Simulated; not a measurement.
# S6Tl4Sn2, PBE: a self-consistent calculation at fixed positions

Program: an electronic-structure code (development build), plane waves with its own PAW datasets. The cell is disordered. It was generated, and needn't be a real material.

## Input

Lengths are in Å, energies in eV and positions fractional. Keys for the starting density, mixing and convergence are left out.

```yaml
crystal:
  lattice:
    - [9.575862, -1.752947, -0.137233]
    - [0.254376, 5.79089, -1.369462]
    - [0.405319, 0.719995, 6.086443]
  atoms:
    - { symbol: S, position: [0.529878, 0.479522, 0.400538] }
    - { symbol: S, position: [0.555581, 0.182661, 0.025149] }
    - { symbol: Tl, position: [0.819364, 0.337256, 0.304814] }
    - { symbol: Tl, position: [0.716784, 0.93434, 0.649015] }
    - { symbol: Tl, position: [0.000522, 0.242941, 0.854722] }
    - { symbol: Tl, position: [0.329283, 0.316504, 0.742981] }
    - { symbol: Sn, position: [0.710965, 0.798519, 0.138578] }
    - { symbol: Sn, position: [0.354385, 0.769298, 0.102039] }
    - { symbol: S, position: [0.004379, 0.934945, 0.397383] }
    - { symbol: S, position: [0.733255, 0.448861, 0.769949] }
    - { symbol: S, position: [0.401016, 0.844242, 0.591383] }
    - { symbol: S, position: [0.109983, 0.532079, 0.479989] }
kpoints:
  mp_grid: { grid: [2, 3, 3], shift: [0.0, 0.5, 0.5] }
magnetization:
  spin_polarized: false
scf:
  occupations: { method: fermi_dirac }
  lower_state_search: "off"
hamiltonian:
  pseudopotentials: { kind: paw }
  xc: pbe
basis:
  ecutwfc: 420
```

## Result

- Free energy: -63234.7006 eV per cell, -5269.5584 eV per atom (its zero depends on the PAW datasets)
- Energy extrapolated to zero smearing: -63234.5787 eV per cell
- Valence electrons: 116
- k-points at the start of the run: 10
- Spin: not polarised

Electrons near each atom are the smooth valence density's integral over a sphere (radii in Å: S 1.32, Tl 1.40, Sn 1.40). The spheres may overlap, only waves up to 11 Å⁻¹ are summed, and the values aren't ionic charges.

| Atom | Electrons |
|---|---|
| S 1 | 4.99 |
| S 2 | 5.04 |
| Tl 3 | 11.20 |
| Tl 4 | 11.21 |
| Tl 5 | 11.17 |
| Tl 6 | 11.16 |
| Sn 7 | 12.01 |
| Sn 8 | 11.89 |
| S 9 | 4.96 |
| S 10 | 5.10 |
| S 11 | 5.03 |
| S 12 | 4.94 |

Long-wave Fourier components of the smooth valence density, as its integral over the cell times exp(-iG·r), in electrons:

| h k l | d, Å | Re | Im |
|---|---|---|---|
| 1 0 0 | 9.652 | -8.11 | 15.9 |
| 0 0 1 | 6.104 | 1.52 | 2.13 |
| 0 1 0 | 5.871 | 0.26 | -2.15 |
| 1 -1 0 | 5.326 | -1.61 | 22.6 |
| 1 0 1 | 5.196 | 4.10 | -0.86 |
| 1 0 -1 | 5.123 | -15.5 | -3.20 |
| 2 0 0 | 4.826 | -13.4 | 11.4 |
| 1 1 0 | 4.754 | -1.75 | -8.31 |
| 0 1 -1 | 4.480 | -15.3 | -1.32 |
| 1 -1 1 | 4.244 | -7.98 | 15.9 |
| 0 1 1 | 4.020 | 21.0 | 3.95 |
| 2 -1 0 | 3.986 | -4.24 | 9.40 |
| 1 1 -1 | 3.905 | 6.70 | 2.70 |
| 1 -1 -1 | 3.816 | 4.17 | -6.81 |

This state isn't known to be the ground state.
